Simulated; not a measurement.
# Sb4Se4I4, LDA: a self-consistent calculation at fixed positions

Program: an electronic-structure code (development build), plane waves with its own PAW datasets. The cell is a slab in vacuum. It was generated, and needn't be a real material.

## Input

Lengths are in Å, energies in eV and positions fractional. Keys for the starting density, mixing and convergence are left out.

```yaml
crystal:
  lattice:
    - [4.216675, 0.0, 0.0]
    - [0.019997, -8.824196, 0.0]
    - [0.0, 0.0, 19.382825]
  atoms:
    - { symbol: Sb, position: [0.315435, 0.133173, 0.489277] }
    - { symbol: Sb, position: [0.780899, 0.377097, 0.211633] }
    - { symbol: Sb, position: [0.276866, 0.657318, 0.073151] }
    - { symbol: Sb, position: [0.831809, 0.875159, 0.349191] }
    - { symbol: Se, position: [0.275703, 0.847415, 0.439169] }
    - { symbol: Se, position: [0.813502, 0.675826, 0.16649] }
    - { symbol: Se, position: [0.290326, 0.317695, 0.113592] }
    - { symbol: Se, position: [0.79781, 0.186512, 0.379126] }
    - { symbol: I, position: [0.284497, 0.52379, 0.30414] }
    - { symbol: I, position: [0.714263, 0.004536, 0.047188] }
    - { symbol: I, position: [0.220566, 0.030202, 0.254985] }
    - { symbol: I, position: [0.795971, 0.513877, 0.510879] }
kpoints:
  mp_grid: { grid: [4, 2, 1], shift: [0.5, 0.0, 0.0] }
magnetization:
  spin_polarized: true
scf:
  occupations: { method: fermi_dirac }
hamiltonian:
  pseudopotentials: { kind: paw }
  xc: lda
basis:
  ecutwfc: 420
```

## Result

- Free energy: -76298.8833 eV per cell, -6358.2403 eV per atom (its zero depends on the PAW datasets)
- Energy extrapolated to zero smearing: -76298.8246 eV per cell
- Valence electrons: 192
- k-points at the start of the run: 4
- Spin: collinear, with every site's spin moment under 0.01 μB

Electrons near each atom are the smooth valence density's integral over a sphere (radii in Å: Sb 1.40, Se 1.40, I 1.40). The spheres may overlap, only waves up to 11 Å⁻¹ are summed, and the values aren't ionic charges.

| Atom | Electrons |
|---|---|
| Sb 1 | 12.79 |
| Sb 2 | 12.86 |
| Sb 3 | 12.80 |
| Sb 4 | 12.96 |
| Se 5 | 14.94 |
| Se 6 | 14.84 |
| Se 7 | 14.76 |
| Se 8 | 14.72 |
| I 9 | 15.05 |
| I 10 | 14.98 |
| I 11 | 15.07 |
| I 12 | 14.98 |

Long-wave Fourier components of the smooth valence density, as its integral over the cell times exp(-iG·r), in electrons:

| h k l | d, Å | Re | Im |
|---|---|---|---|
| 0 0 1 | 19.383 | -19.7 | -111 |
| 0 0 2 | 9.691 | 12.7 | -5.11 |
| 0 1 0 | 8.824 | 2.96 | -0.17 |
| 0 1 1 | 8.031 | -8.82 | 5.31 |
| 0 1 -1 | 8.031 | -8.08 | 4.25 |
| 0 1 2 | 6.525 | 11.8 | 31.9 |
| 0 1 -2 | 6.525 | 13.7 | -24.6 |
| 0 0 3 | 6.461 | -16.5 | -31.9 |
| 0 1 3 | 5.213 | 34.3 | -12.0 |
| 0 1 -3 | 5.213 | 18.5 | 24.0 |
| 0 0 4 | 4.846 | 7.35 | -14.1 |
| 0 2 0 | 4.412 | 15.4 | -8.12 |
| 0 2 1 | 4.302 | -5.52 | -6.06 |
| 0 2 -1 | 4.302 | -8.98 | 3.34 |

This state isn't known to be the ground state.
